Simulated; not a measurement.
# Se8Cr5K, PBE: a self-consistent calculation at fixed positions

Program: an electronic-structure code (development build), plane waves with its own PAW datasets. The cell is a known structure type with other elements put in, at an estimated volume. It was generated, and needn't be a real material.

## Input

Lengths are in Å, energies in eV and positions fractional. Keys for the starting density, mixing and convergence are left out.

```yaml
crystal:
  lattice:
    - [0.0, 3.607207, 0.0]
    - [9.312602, -1.803604, 0.0]
    - [2.328757, 0.0, -8.691026]
  atoms:
    - { symbol: Se, position: [0.0849, 0.1698, 0.1769] }
    - { symbol: Se, position: [0.9151, 0.8302, 0.8231] }
    - { symbol: Se, position: [0.239, 0.478, 0.843] }
    - { symbol: Se, position: [0.761, 0.522, 0.157] }
    - { symbol: Cr, position: [0.0, 0.0, 0.0] }
    - { symbol: Cr, position: [0.3428, 0.6856, 0.9783] }
    - { symbol: Cr, position: [0.6572, 0.3144, 0.0217] }
    - { symbol: Cr, position: [0.2945, 0.589, 0.3372] }
    - { symbol: Cr, position: [0.7055, 0.411, 0.6628] }
    - { symbol: Se, position: [0.5754, 0.1508, 0.8437] }
    - { symbol: Se, position: [0.4246, 0.8492, 0.1563] }
    - { symbol: Se, position: [0.1685, 0.337, 0.51] }
    - { symbol: Se, position: [0.8315, 0.663, 0.49] }
    - { symbol: K, position: [0.5, 0.0, 0.5] }
kpoints:
  mp_grid: { grid: [5, 2, 2], shift: [0.0, 0.0, 0.0] }
magnetization:
  spin_polarized: false
scf:
  occupations: { method: methfessel_paxton, width: 0.0106 }
  lower_state_search: "off"
hamiltonian:
  pseudopotentials: { kind: paw }
  xc: pbe
basis:
  ecutwfc: 420
```

## Result

- Free energy: -62183.0885 eV per cell, -4441.6492 eV per atom (its zero depends on the PAW datasets)
- Energy extrapolated to zero smearing: -62183.0885 eV per cell
- Valence electrons: 207
- k-points at the start of the run: 12
- Spin: not polarised

Electrons near each atom are the smooth valence density's integral over a sphere (radii in Å: Se 1.40, Cr 1.40, K 1.40). The spheres may overlap, only waves up to 11 Å⁻¹ are summed, and the values aren't ionic charges.

| Atom | Electrons |
|---|---|
| Se 1 | 15.09 |
| Se 2 | 15.09 |
| Se 3 | 15.08 |
| Se 4 | 15.08 |
| Cr 5 | 13.46 |
| Cr 6 | 13.40 |
| Cr 7 | 13.40 |
| Cr 8 | 13.39 |
| Cr 9 | 13.39 |
| Se 10 | 15.13 |
| Se 11 | 15.13 |
| Se 12 | 15.08 |
| Se 13 | 15.08 |
| K 14 | 7.79 |

Long-wave Fourier components of the smooth valence density, as its integral over the cell times exp(-iG·r), in electrons:

| h k l | d, Å | Re | Im |
|---|---|---|---|
| 0 1 0 | 8.995 | -25.0 | 0.00 |
| 0 0 1 | 8.691 | 34.2 | 0.00 |
| 0 1 1 | 7.259 | 31.7 | 0.00 |
| 0 1 -1 | 5.571 | 11.1 | 0.00 |
| 0 2 1 | 4.498 | -22.7 | 0.00 |
| 0 2 0 | 4.498 | 2.78 | 0.00 |
| 0 1 2 | 4.382 | -13.4 | 0.00 |
| 0 0 2 | 4.346 | 18.9 | 0.00 |
| 0 2 2 | 3.630 | 11.2 | 0.00 |
| 0 2 -1 | 3.629 | 19.7 | 0.00 |
| 0 1 -2 | 3.568 | 13.9 | 0.00 |
| 1 0 0 | 3.537 | 0.31 | 0.00 |
| 1 -1 0 | 3.537 | 0.31 | 0.00 |
| 1 0 1 | 3.336 | -18.6 | 0.00 |

This state isn't known to be the ground state.
